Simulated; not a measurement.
# S2F2Ce2, r2SCANh: a self-consistent calculation at fixed positions

Program: an electronic-structure code (development build), plane waves with its own PAW datasets. The cell is a known structure type with other elements put in, at an estimated volume. It was generated, and needn't be a real material.

## Input

Lengths are in Å, energies in eV and positions fractional. Keys for the starting density, mixing and convergence are left out.

```yaml
crystal:
  lattice:
    - [3.850997, 0.0, 0.0]
    - [0.0, 3.850997, 0.0]
    - [0.0, 0.0, 6.911822]
  atoms:
    - { symbol: S, position: [0.25, 0.25, 0.6461] }
    - { symbol: S, position: [0.75, 0.75, 0.3539] }
    - { symbol: F, position: [0.75, 0.25, 0.0] }
    - { symbol: F, position: [0.25, 0.75, 0.0] }
    - { symbol: Ce, position: [0.25, 0.25, 0.22887], spin: 1.0 }
    - { symbol: Ce, position: [0.75, 0.75, 0.77113], spin: -1.0 }
kpoints:
  mp_grid: { grid: [5, 5, 3], shift: [0, 0, 0] }
magnetization:
  spin_polarized: true
scf:
  occupations: { method: fermi_dirac, width: 0.0491 }
hamiltonian:
  pseudopotentials: { kind: paw }
  xc: r2scanh
basis:
  ecutwfc: 500
```

## Result

- Free energy: -16623.7269 eV per cell, -2770.6212 eV per atom (its zero depends on the PAW datasets)
- Energy extrapolated to zero smearing: -16623.7269 eV per cell
- Valence electrons: 50
- k-points at the start of the run: 12
- Spin: collinear
- Total spin moment of the cell: about 0.0 μB

Electrons near each atom are the smooth valence density's integral over a sphere (radii in Å: S 1.32, F 0.96, Ce 1.40). The spheres may overlap, only waves up to 11 Å⁻¹ are summed, and the values aren't ionic charges. The spin moments are the program's own, from other spheres that don't overlap.

| Atom | Electrons | Spin moment, μB |
|---|---|---|
| S 1 | 5.53 | 0.01 |
| S 2 | 5.53 | -0.01 |
| F 3 | 6.79 | 0.00 |
| F 4 | 6.79 | 0.00 |
| Ce 5 | 9.28 | 0.95 |
| Ce 6 | 9.28 | -0.95 |

Long-wave Fourier components of the smooth valence density, as its integral over the cell times exp(-iG·r), in electrons:

| h k l | d, Å | Re | Im |
|---|---|---|---|
| 0 0 1 | 6.912 | 9.55 | 0.00 |
| 0 0 2 | 3.456 | -1.05 | 0.00 |
| 0 1 1 | 3.364 | -5.63 | 0.00 |
| 0 1 -1 | 3.364 | 5.63 | 0.00 |
| 1 0 1 | 3.364 | -5.63 | 0.00 |
| 1 0 -1 | 3.364 | 5.63 | 0.00 |
| 1 1 0 | 2.723 | -1.79 | 0.00 |
| 1 -1 0 | 2.723 | 1.79 | 0.00 |
| 0 1 2 | 2.572 | -5.59 | 0.00 |
| 0 1 -2 | 2.572 | 5.59 | 0.00 |
| 1 0 2 | 2.572 | -5.59 | 0.00 |
| 1 0 -2 | 2.572 | 5.59 | 0.00 |
| 1 1 1 | 2.534 | 11.4 | 0.00 |
| 1 1 -1 | 2.534 | 11.4 | 0.00 |

This state isn't known to be the ground state. A hybrid can settle in a wrong state on a partly filled d or f shell, so these values are doubtful.
